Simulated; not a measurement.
# SiSc2C2, PBE: a self-consistent calculation at fixed positions

Program: an electronic-structure code (development build), plane waves with its own PAW datasets. The cell is a known structure type with other elements put in, then strained and with its atoms displaced. It was generated, and needn't be a real material.

## Input

Lengths are in Å, energies in eV and positions fractional. Keys for the starting density, mixing and convergence are left out.

```yaml
crystal:
  lattice:
    - [-0.000165, 3.407821, 0.002118]
    - [3.411926, -0.000165, 0.00047]
    - [1.705126, 1.70043, -5.452488]
  atoms:
    - { symbol: Si, position: [0.940993, 0.951852, 0.021561] }
    - { symbol: Sc, position: [0.277668, 0.302699, 0.324704] }
    - { symbol: Sc, position: [0.639062, 0.659448, 0.719696] }
    - { symbol: C, position: [0.187853, 0.13748, 0.727901] }
    - { symbol: C, position: [0.875522, 0.821795, 0.2852] }
kpoints:
  mp_grid: { grid: [6, 6, 4], shift: [0.0, 0.5, 0.5] }
magnetization:
  spin_polarized: false
scf:
  occupations: { method: fermi_dirac }
  lower_state_search: "off"
hamiltonian:
  pseudopotentials: { kind: paw }
  xc: pbe
basis:
  ecutwfc: 420
```

## Result

- Free energy: -5408.5596 eV per cell, -1081.7119 eV per atom (its zero depends on the PAW datasets)
- Energy extrapolated to zero smearing: -5408.5466 eV per cell
- Valence electrons: 34
- k-points at the start of the run: 72
- Spin: not polarised

Electrons near each atom are the smooth valence density's integral over a sphere (radii in Å: Si 1.40, Sc 1.40, C 1.06). The spheres may overlap, only waves up to 11 Å⁻¹ are summed, and the values aren't ionic charges.

| Atom | Electrons |
|---|---|
| Si 1 | 5.41 |
| Sc 2 | 9.84 |
| Sc 3 | 9.80 |
| C 4 | 4.07 |
| C 5 | 4.28 |

Long-wave Fourier components of the smooth valence density, as its integral over the cell times exp(-iG·r), in electrons:

| h k l | d, Å | Re | Im |
|---|---|---|---|
| 0 0 1 | 5.454 | -4.40 | 0.49 |
| 0 1 0 | 3.257 | -1.63 | 0.15 |
| 0 1 1 | 3.256 | -4.38 | 0.76 |
| 1 0 0 | 3.254 | -1.32 | -1.53 |
| 1 0 1 | 3.252 | -4.64 | -1.81 |
| 0 0 2 | 2.727 | -12.3 | 2.64 |
| 0 1 -1 | 2.488 | 7.09 | 2.37 |
| 1 0 -1 | 2.488 | 6.61 | 5.08 |
| 0 1 2 | 2.488 | 6.76 | -1.69 |
| 1 0 2 | 2.485 | 6.87 | 0.78 |
| 1 -1 0 | 2.411 | 14.3 | 0.20 |
| 1 1 1 | 2.411 | 13.5 | 2.06 |
| 1 1 0 | 2.206 | -6.43 | -1.90 |
| 1 -1 -1 | 2.206 | -3.20 | -0.60 |

This state isn't known to be the ground state.
